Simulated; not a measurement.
# Cu2Al2F4, PBE with on-site exact exchange: a self-consistent calculation at fixed positions

Program: an electronic-structure code (development build), plane waves with its own PAW datasets. The cell is a known structure type with other elements put in, at an estimated volume. It was generated, and needn't be a real material.

## Input

Lengths are in Å, energies in eV and positions fractional. Keys for the starting density, mixing and convergence are left out.

```yaml
crystal:
  lattice:
    - [1.50757343, 2.61119241, 0.0]
    - [-1.50757343, 2.61119241, 0.0]
    - [0.0, 0.0, 11.91394369]
  atoms:
    - { symbol: Cu, position: [0.33333, 0.33334, 0.25] }
    - { symbol: Cu, position: [0.66666, 0.66667, 0.75] }
    - { symbol: Al, position: [0.0, 0.0, 0.0] }
    - { symbol: Al, position: [0.0, 0.0, 0.5] }
    - { symbol: F, position: [0.33333, 0.33334, 0.0859] }
    - { symbol: F, position: [0.66666, 0.66667, 0.5859] }
    - { symbol: F, position: [0.33333, 0.33334, 0.4141] }
    - { symbol: F, position: [0.66667, 0.66667, 0.9141] }
kpoints:
  mp_grid: { grid: [7, 7, 2], shift: [0.0, 0.0, 0.5] }
magnetization:
  spin_polarized: true
scf:
  occupations: { method: fermi_dirac }
hamiltonian:
  pseudopotentials: { kind: paw }
  xc: pbe
  hubbard:
    projectors: all-electron-ortho-atomic
    sites: [{ species: Cu, l: d, exx: { coeff: 0.13 } }]
basis:
  ecutwfc: 420
```

## Result

- Free energy: -17541.9276 eV per cell, -2192.7409 eV per atom (its zero depends on the PAW datasets)
- Energy extrapolated to zero smearing: -17541.8973 eV per cell
- Valence electrons: 72
- k-points at the start of the run: 8
- Spin: collinear, with every site's spin moment under 0.01 μB

Electrons near each atom are the smooth valence density's integral over a sphere (radii in Å: Cu 1.40, Al 1.40, F 0.96). The spheres may overlap, only waves up to 11 Å⁻¹ are summed, and the values aren't ionic charges.

| Atom | Electrons |
|---|---|
| Cu 1 | 18.52 |
| Cu 2 | 18.52 |
| Al 3 | 2.66 |
| Al 4 | 2.66 |
| F 5 | 6.78 |
| F 6 | 6.78 |
| F 7 | 6.78 |
| F 8 | 6.78 |

Long-wave Fourier components of the smooth valence density, as its integral over the cell times exp(-iG·r), in electrons:

| h k l | d, Å | Re | Im |
|---|---|---|---|
| 0 0 2 | 5.957 | -19.5 | 0.00 |
| 0 0 4 | 2.978 | 18.3 | 0.00 |
| 0 1 0 | 2.611 | -23.1 | 0.00 |
| 1 0 0 | 2.611 | -23.1 | 0.00 |
| 1 1 0 | 2.611 | -23.1 | 0.00 |
| 0 1 1 | 2.551 | -31.9 | 0.00 |
| 0 1 -1 | 2.551 | 31.9 | 0.00 |
| 1 0 1 | 2.551 | -31.9 | 0.00 |
| 1 0 -1 | 2.551 | 31.9 | 0.00 |
| 1 1 1 | 2.551 | 31.9 | 0.00 |
| 1 1 -1 | 2.551 | -31.9 | 0.00 |
| 0 1 2 | 2.392 | 8.57 | 0.00 |
| 0 1 -2 | 2.392 | 8.57 | 0.00 |
| 1 0 2 | 2.392 | 8.57 | 0.00 |

This state isn't known to be the ground state.
